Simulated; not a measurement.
# Cu2O4Cr2, a composed functional: a self-consistent calculation at fixed positions

Program: an electronic-structure code (development build), plane waves with its own PAW datasets. The cell is a slab in vacuum. It was generated, and needn't be a real material.

## Input

Lengths are in Å, energies in eV and positions fractional. Keys for the starting density, mixing and convergence are left out.

```yaml
crystal:
  lattice:
    - [7.798281, 0.0, 0.0]
    - [-0.579944, 5.76221, 0.0]
    - [0.0, 0.0, 11.228625]
  atoms:
    - { symbol: Cu, position: [0.905466, 0.981796, 0.024057], spin: 1.0 }
    - { symbol: Cu, position: [0.563003, 0.952711, 0.098616], spin: 1.0 }
    - { symbol: O, position: [0.947447, 0.299634, 0.058499] }
    - { symbol: O, position: [0.582256, 0.238626, 0.134555] }
    - { symbol: O, position: [0.548733, 0.659764, 0.050709] }
    - { symbol: O, position: [0.178142, 0.612828, 0.127912] }
    - { symbol: Cr, position: [0.731561, 0.473078, 0.059157], spin: 3.0 }
    - { symbol: Cr, position: [0.37199, 0.414951, 0.141044], spin: 3.0 }
kpoints:
  mp_grid: { grid: [3, 3, 1], shift: [0.0, 0.5, 0.0] }
magnetization:
  spin_polarized: true
scf:
  occupations: { method: fermi_dirac, width: 0.0489 }
hamiltonian:
  pseudopotentials: { kind: paw }
  xc: { exchange: r2scan, correlation: pbe }
basis:
  ecutwfc: 500
```

## Result

- Free energy: -22291.2194 eV per cell, -2786.4024 eV per atom (its zero depends on the PAW datasets)
- Energy extrapolated to zero smearing: -22291.2127 eV per cell
- Valence electrons: 90
- k-points at the start of the run: 5
- Spin: collinear
- Total spin moment of the cell: about 6.0 μB

Electrons near each atom are the smooth valence density's integral over a sphere (radii in Å: Cu 1.40, O 0.95, Cr 1.40). The spheres may overlap, only waves up to 11 Å⁻¹ are summed, and the values aren't ionic charges. The spin moments are the program's own, from other spheres that don't overlap.

| Atom | Electrons | Spin moment, μB |
|---|---|---|
| Cu 1 | 18.28 | -0.10 |
| Cu 2 | 19.47 | -0.11 |
| O 3 | 5.52 | -0.37 |
| O 4 | 5.83 | -0.06 |
| O 5 | 5.75 | -0.10 |
| O 6 | 5.38 | -0.82 |
| Cr 7 | 13.51 | 2.62 |
| Cr 8 | 13.08 | 2.98 |

Long-wave Fourier components of the smooth valence density, as its integral over the cell times exp(-iG·r), in electrons:

| h k l | d, Å | Re | Im |
|---|---|---|---|
| 0 0 1 | 11.229 | 73.7 | -41.6 |
| 1 0 0 | 7.759 | -14.6 | 21.9 |
| 1 0 1 | 6.383 | -4.57 | 38.8 |
| 1 0 -1 | 6.383 | -10.0 | 6.76 |
| 0 1 0 | 5.762 | 2.84 | -3.72 |
| 0 0 2 | 5.614 | 36.5 | -60.0 |
| 0 1 1 | 5.127 | 1.63 | 2.94 |
| 0 1 -1 | 5.127 | 9.83 | -5.61 |
| 1 -1 0 | 4.865 | 5.02 | 16.0 |
| 1 0 2 | 4.548 | 17.3 | 44.2 |
| 1 0 -2 | 4.548 | 0.29 | 2.34 |
| 1 -1 1 | 4.464 | 12.2 | 16.5 |
| 1 -1 -1 | 4.464 | -0.52 | 10.9 |
| 1 1 0 | 4.419 | 7.21 | 12.0 |

This state isn't known to be the ground state.
